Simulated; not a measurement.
# S12Cd2Ho2, PBE +U: a self-consistent calculation at fixed positions

Program: an electronic-structure code (development build), plane waves with its own PAW datasets. The cell is a known structure type with other elements put in, then strained and with its atoms displaced. It was generated, and needn't be a real material.

## Input

Lengths are in Å, energies in eV and positions fractional. Keys for the starting density, mixing and convergence are left out.

```yaml
crystal:
  lattice:
    - [3.227206, 5.551892, 0.067576]
    - [-3.26314, 1.940236, 5.669528]
    - [6.522, -3.671424, 5.598718]
  atoms:
    - { symbol: S, position: [0.159629, 0.009213, 0.217656] }
    - { symbol: S, position: [0.658396, 0.517575, 0.706821] }
    - { symbol: S, position: [0.134973, 0.307034, 0.921759] }
    - { symbol: S, position: [0.621167, 0.793559, 0.428846] }
    - { symbol: S, position: [0.223347, 0.656737, 0.587131] }
    - { symbol: S, position: [0.698803, 0.123456, 0.06973] }
    - { symbol: S, position: [0.361785, 0.524497, 0.278281] }
    - { symbol: S, position: [0.857958, 0.975718, 0.787548] }
    - { symbol: S, position: [0.370917, 0.195195, 0.586665] }
    - { symbol: S, position: [0.881486, 0.713523, 0.113814] }
    - { symbol: S, position: [0.325903, 0.836424, 0.924082] }
    - { symbol: S, position: [0.790986, 0.342722, 0.432451] }
    - { symbol: Cd, position: [0.98654, 0.983933, 0.996662] }
    - { symbol: Cd, position: [0.525435, 0.474529, 0.486063] }
    - { symbol: Ho, position: [0.028636, 0.958396, 0.512552], spin: 4.0 }
    - { symbol: Ho, position: [0.518826, 0.525765, 0.980465], spin: -4.0 }
kpoints:
  mp_grid: { grid: [3, 3, 2], shift: [0.0, 0.0, 0.0] }
magnetization:
  spin_polarized: true
scf:
  occupations: { method: fermi_dirac }
hamiltonian:
  pseudopotentials: { kind: paw }
  xc: pbe
  hubbard:
    sites: [{ species: Ho, l: f, u_eff: 7.03 }]
    projectors: all-electron-ortho-atomic
basis:
  ecutwfc: 420
```

## Result

- Free energy: -49959.7799 eV per cell, -3122.4862 eV per atom (its zero depends on the PAW datasets)
- Energy extrapolated to zero smearing: -49959.4031 eV per cell
- Valence electrons: 154
- k-points at the start of the run: 10
- Spin: collinear
- Total spin moment of the cell: about 1.1 μB

Electrons near each atom are the smooth valence density's integral over a sphere (radii in Å: S 1.32, Cd 1.40, Ho 1.40). The spheres may overlap, only waves up to 11 Å⁻¹ are summed, and the values aren't ionic charges. The spin moments are the program's own, from other spheres that don't overlap.

| Atom | Electrons | Spin moment, μB |
|---|---|---|
| S 1 | 5.07 | 0.28 |
| S 2 | 5.19 | -0.09 |
| S 3 | 5.01 | 0.35 |
| S 4 | 5.08 | -0.16 |
| S 5 | 5.20 | -0.10 |
| S 6 | 5.18 | 0.30 |
| S 7 | 5.16 | -0.03 |
| S 8 | 5.32 | 0.07 |
| S 9 | 5.13 | -0.14 |
| S 10 | 5.18 | 0.22 |
| S 11 | 5.19 | 0.18 |
| S 12 | 5.52 | -0.14 |
| Cd 13 | 19.67 | 0.03 |
| Cd 14 | 19.89 | -0.02 |
| Ho 15 | 18.68 | 3.98 |
| Ho 16 | 18.68 | -3.98 |

Long-wave Fourier components of the smooth valence density, as its integral over the cell times exp(-iG·r), in electrons:

| h k l | d, Å | Re | Im |
|---|---|---|---|
| 0 0 1 | 9.333 | -0.56 | 2.85 |
| 0 1 0 | 6.813 | 0.59 | 9.68 |
| 1 0 0 | 6.420 | -1.97 | 2.89 |
| 0 1 1 | 5.645 | 9.88 | 3.49 |
| 0 1 -1 | 5.371 | 8.38 | 2.07 |
| 1 0 1 | 5.331 | 8.44 | 3.53 |
| 1 0 -1 | 5.249 | 7.46 | 2.41 |
| 1 1 0 | 4.704 | 69.9 | -0.91 |
| 0 0 2 | 4.666 | 67.5 | 3.03 |
| 1 -1 0 | 4.642 | 66.1 | -10.0 |
| 1 1 1 | 4.284 | -1.57 | 0.82 |
| 1 -1 -1 | 4.196 | 2.66 | 12.0 |
| 1 1 -1 | 4.122 | -2.43 | -2.28 |
| 1 -1 1 | 4.118 | 1.74 | 16.1 |

This state isn't known to be the ground state. An open f shell has many self-consistent states, and a run often ends in a higher one.
